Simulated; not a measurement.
# Sb5Mg5Cu5, a composed functional +U: a self-consistent calculation at fixed positions

Program: an electronic-structure code (development build), plane waves with its own PAW datasets. The cell is a slab in vacuum. It was generated, and needn't be a real material.

## Input

Lengths are in Å, energies in eV and positions fractional. Keys for the starting density, mixing and convergence are left out.

```yaml
crystal:
  lattice:
    - [4.373037, 0.0, 0.0]
    - [-2.185564, -3.789466, 0.0]
    - [0.0, 0.0, 25.13874]
  atoms:
    - { symbol: Sb, position: [0.250926, 0.804704, 0.095757] }
    - { symbol: Sb, position: [0.567459, 0.48506, 0.235382] }
    - { symbol: Sb, position: [0.88266, 0.143596, 0.37269] }
    - { symbol: Sb, position: [0.193858, 0.800087, 0.517144] }
    - { symbol: Sb, position: [0.506685, 0.416387, 0.65925] }
    - { symbol: Mg, position: [0.536907, 0.437066, 0.022469] }
    - { symbol: Mg, position: [0.87564, 0.146482, 0.156926] }
    - { symbol: Mg, position: [0.187493, 0.825056, 0.30729] }
    - { symbol: Mg, position: [0.524094, 0.466701, 0.444783] }
    - { symbol: Mg, position: [0.875826, 0.148569, 0.577339] }
    - { symbol: Cu, position: [0.509784, 0.45357, 0.126568], spin: 1.0 }
    - { symbol: Cu, position: [0.84625, 0.134981, 0.265505], spin: 1.0 }
    - { symbol: Cu, position: [0.298632, 0.821876, 0.407574], spin: 1.0 }
    - { symbol: Cu, position: [0.547978, 0.446548, 0.554286], spin: 1.0 }
    - { symbol: Cu, position: [0.902222, 0.143976, 0.693412], spin: 1.0 }
kpoints:
  mp_grid: { grid: [5, 5, 1], shift: [0.0, 0.0, 0.0] }
magnetization:
  spin_polarized: true
scf:
  occupations: { method: fermi_dirac }
hamiltonian:
  pseudopotentials: { kind: paw }
  xc: { exchange: { rpbe: 0.28, rpw86: 0.72 }, correlation: pbe }
  hubbard:
    projectors: all-electron-ortho-atomic
    sites: [{ species: Cu, l: d, u: 1.88, j: 0.88 }]
basis:
  ecutwfc: 420
```

## Result

- Free energy: -75509.2096 eV per cell, -5033.9473 eV per atom (its zero depends on the PAW datasets)
- Energy extrapolated to zero smearing: -75509.1347 eV per cell
- Valence electrons: 220
- k-points at the start of the run: 13
- Spin: collinear

Electrons near each atom are the smooth valence density's integral over a sphere (radii in Å: Sb 1.40, Mg 1.40, Cu 1.40). The spheres may overlap, only waves up to 11 Å⁻¹ are summed, and the values aren't ionic charges. The spin moments are the program's own, from other spheres that don't overlap.

| Atom | Electrons | Spin moment, μB |
|---|---|---|
| Sb 1 | 13.30 | 0.02 |
| Sb 2 | 13.25 | 0.00 |
| Sb 3 | 13.27 | 0.00 |
| Sb 4 | 13.26 | 0.00 |
| Sb 5 | 13.13 | 0.00 |
| Mg 6 | 8.76 | 0.09 |
| Mg 7 | 9.02 | 0.00 |
| Mg 8 | 9.01 | 0.00 |
| Mg 9 | 8.97 | 0.00 |
| Mg 10 | 9.02 | 0.00 |
| Cu 11 | 18.83 | 0.01 |
| Cu 12 | 18.77 | 0.00 |
| Cu 13 | 18.81 | 0.00 |
| Cu 14 | 18.78 | 0.00 |
| Cu 15 | 18.37 | 0.00 |

Long-wave Fourier components of the smooth valence density, as its integral over the cell times exp(-iG·r), in electrons:

| h k l | d, Å | Re | Im |
|---|---|---|---|
| 0 0 1 | 25.139 | -54.7 | -56.1 |
| 0 0 2 | 12.569 | -1.16 | -46.8 |
| 0 0 3 | 8.380 | 7.16 | -9.37 |
| 0 0 4 | 6.285 | -13.6 | -0.04 |
| 0 0 5 | 5.028 | -22.1 | 0.06 |
| 0 0 6 | 4.190 | -20.4 | -15.4 |
| 0 1 0 | 3.789 | -11.1 | -24.6 |
| 1 0 0 | 3.788 | -23.8 | 10.8 |
| 1 -1 0 | 3.787 | 14.3 | 5.83 |
| 0 1 1 | 3.747 | 1.10 | -4.03 |
| 0 1 -1 | 3.747 | -21.7 | 4.53 |
| 1 0 1 | 3.746 | -10.2 | 8.69 |
| 1 0 -1 | 3.746 | -0.92 | -4.27 |
| 1 -1 1 | 3.745 | 9.86 | 8.51 |

This state isn't known to be the ground state.
